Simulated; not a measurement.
# Cu2GeMnSe4, HSE06: a self-consistent calculation at fixed positions

Program: an electronic-structure code (development build), plane waves with its own PAW datasets. The cell is a known structure type with other elements put in, at an estimated volume. It was generated, and needn't be a real material.

## Input

Lengths are in Å, energies in eV and positions fractional. Keys for the starting density, mixing and convergence are left out.

```yaml
crystal:
  lattice:
    - [0.0, 5.657128, 0.0]
    - [5.657128, 0.0, 0.0]
    - [2.828564, 2.828564, -5.568809]
  atoms:
    - { symbol: Cu, position: [0.25, 0.75, 0.5] }
    - { symbol: Cu, position: [0.75, 0.25, 0.5] }
    - { symbol: Ge, position: [0.5, 0.5, 0.0] }
    - { symbol: Mn, position: [0.0, 0.0, 0.0] }
    - { symbol: Se, position: [0.3794, 0.3794, 0.7526] }
    - { symbol: Se, position: [0.6206, 0.132, 0.2474] }
    - { symbol: Se, position: [0.868, 0.868, 0.7526] }
    - { symbol: Se, position: [0.132, 0.6206, 0.2474] }
kpoints:
  mp_grid: { grid: [2, 2, 2], shift: [0, 0, 0] }
magnetization:
  spin_polarized: false
scf:
  occupations: { method: fermi_dirac }
hamiltonian:
  pseudopotentials: { kind: paw }
  xc: hse06
basis:
  ecutwfc: 420
```

## Result

The hybrid ran on the mesh above. Its free energy and density were then corrected to a 4×4×3 mesh, by adding the change that a PBE run showed between the two meshes.

- Free energy: -43324.0858 eV per cell, -5415.5107 eV per atom (its zero depends on the PAW datasets)
- Valence electrons: 131
- k-points at the start of the run: 4
- Spin: not polarised

Electrons near each atom are the smooth valence density's integral over a sphere (radii in Å: Cu 1.40, Ge 1.40, Mn 1.40, Se 1.40). The spheres may overlap, only waves up to 11 Å⁻¹ are summed, and the values aren't ionic charges.

| Atom | Electrons |
|---|---|
| Cu 1 | 18.53 |
| Cu 2 | 18.53 |
| Ge 3 | 13.02 |
| Mn 4 | 14.23 |
| Se 5 | 15.14 |
| Se 6 | 15.14 |
| Se 7 | 15.14 |
| Se 8 | 15.14 |

Long-wave Fourier components of the smooth valence density, as its integral over the cell times exp(-iG·r), in electrons:

| h k l | d, Å | Re | Im |
|---|---|---|---|
| 0 0 1 | 5.569 | -8.54 | 0.00 |
| 0 1 0 | 5.044 | -0.36 | 0.00 |
| 0 1 1 | 5.044 | -0.36 | 0.00 |
| 1 0 0 | 5.044 | -0.36 | 0.00 |
| 1 0 1 | 5.044 | -0.36 | 0.00 |
| 1 1 1 | 4.000 | -9.63 | 0.00 |
| 1 -1 0 | 4.000 | -9.63 | 0.00 |
| 1 1 0 | 3.249 | 51.0 | 45.7 |
| 1 1 2 | 3.249 | 51.0 | -45.7 |
| 1 -1 1 | 3.249 | 51.0 | 45.7 |
| 1 -1 -1 | 3.249 | 51.0 | -45.7 |
| 0 1 2 | 3.104 | 1.96 | 0.00 |
| 0 1 -1 | 3.104 | 1.96 | 0.00 |
| 1 0 2 | 3.104 | 1.96 | 0.00 |

This state isn't known to be the ground state.
